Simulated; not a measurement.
# CeAg5, PBE: a self-consistent calculation at fixed positions

Program: an electronic-structure code (development build), plane waves with its own PAW datasets. The cell is a known structure type with other elements put in, then strained and with its atoms displaced. It was generated, and needn't be a real material.

## Input

Lengths are in Å, energies in eV and positions fractional. Keys for the starting density, mixing and convergence are left out.

```yaml
crystal:
  lattice:
    - [5.535899, 0.006176, -0.00085]
    - [-2.762601, 4.792615, -0.002417]
    - [-0.000696, -0.002686, 4.536418]
  atoms:
    - { symbol: Ce, position: [0.99013, 0.97209, 0.007214] }
    - { symbol: Ag, position: [0.331457, 0.67283, 0.004855] }
    - { symbol: Ag, position: [0.680206, 0.308735, 0.993737] }
    - { symbol: Ag, position: [0.526071, 0.048296, 0.471775] }
    - { symbol: Ag, position: [0.503112, 0.508299, 0.47295] }
    - { symbol: Ag, position: [0.012249, 0.507765, 0.471504] }
kpoints:
  mp_grid: { grid: [4, 4, 4], shift: [0.5, 0.0, 0.0] }
magnetization:
  spin_polarized: false
scf:
  occupations: { method: fermi_dirac }
  lower_state_search: "off"
hamiltonian:
  pseudopotentials: { kind: paw }
  xc: pbe
basis:
  ecutwfc: 420
```

## Result

- Free energy: -44528.2243 eV per cell, -7421.3707 eV per atom (its zero depends on the PAW datasets)
- Energy extrapolated to zero smearing: -44528.0228 eV per cell
- Valence electrons: 107
- k-points at the start of the run: 32
- Spin: not polarised

Electrons near each atom are the smooth valence density's integral over a sphere (radii in Å: Ce 1.40, Ag 1.40). The spheres may overlap, only waves up to 11 Å⁻¹ are summed, and the values aren't ionic charges.

| Atom | Electrons |
|---|---|
| Ce 1 | 9.24 |
| Ag 2 | 18.21 |
| Ag 3 | 18.27 |
| Ag 4 | 18.29 |
| Ag 5 | 18.20 |
| Ag 6 | 18.24 |

Long-wave Fourier components of the smooth valence density, as its integral over the cell times exp(-iG·r), in electrons:

| h k l | d, Å | Re | Im |
|---|---|---|---|
| 1 0 0 | 4.799 | -22.7 | 2.72 |
| 0 1 0 | 4.796 | -22.2 | -2.55 |
| 1 -1 0 | 4.790 | -27.8 | -0.27 |
| 0 0 1 | 4.536 | -7.45 | -8.44 |
| 1 0 -1 | 3.298 | 6.67 | -2.59 |
| 0 1 -1 | 3.297 | 7.48 | 0.74 |
| 1 0 1 | 3.295 | 5.52 | 1.33 |
| 1 -1 1 | 3.294 | 2.23 | 4.11 |
| 0 1 1 | 3.294 | 8.32 | 5.07 |
| 1 -1 -1 | 3.293 | 1.21 | -0.06 |
| 1 1 0 | 2.771 | 16.9 | 7.41 |
| 2 -1 0 | 2.768 | 15.1 | -2.44 |
| 1 -2 0 | 2.766 | 15.8 | -10.4 |
| 2 0 0 | 2.400 | 21.2 | -4.08 |

This state isn't known to be the ground state.
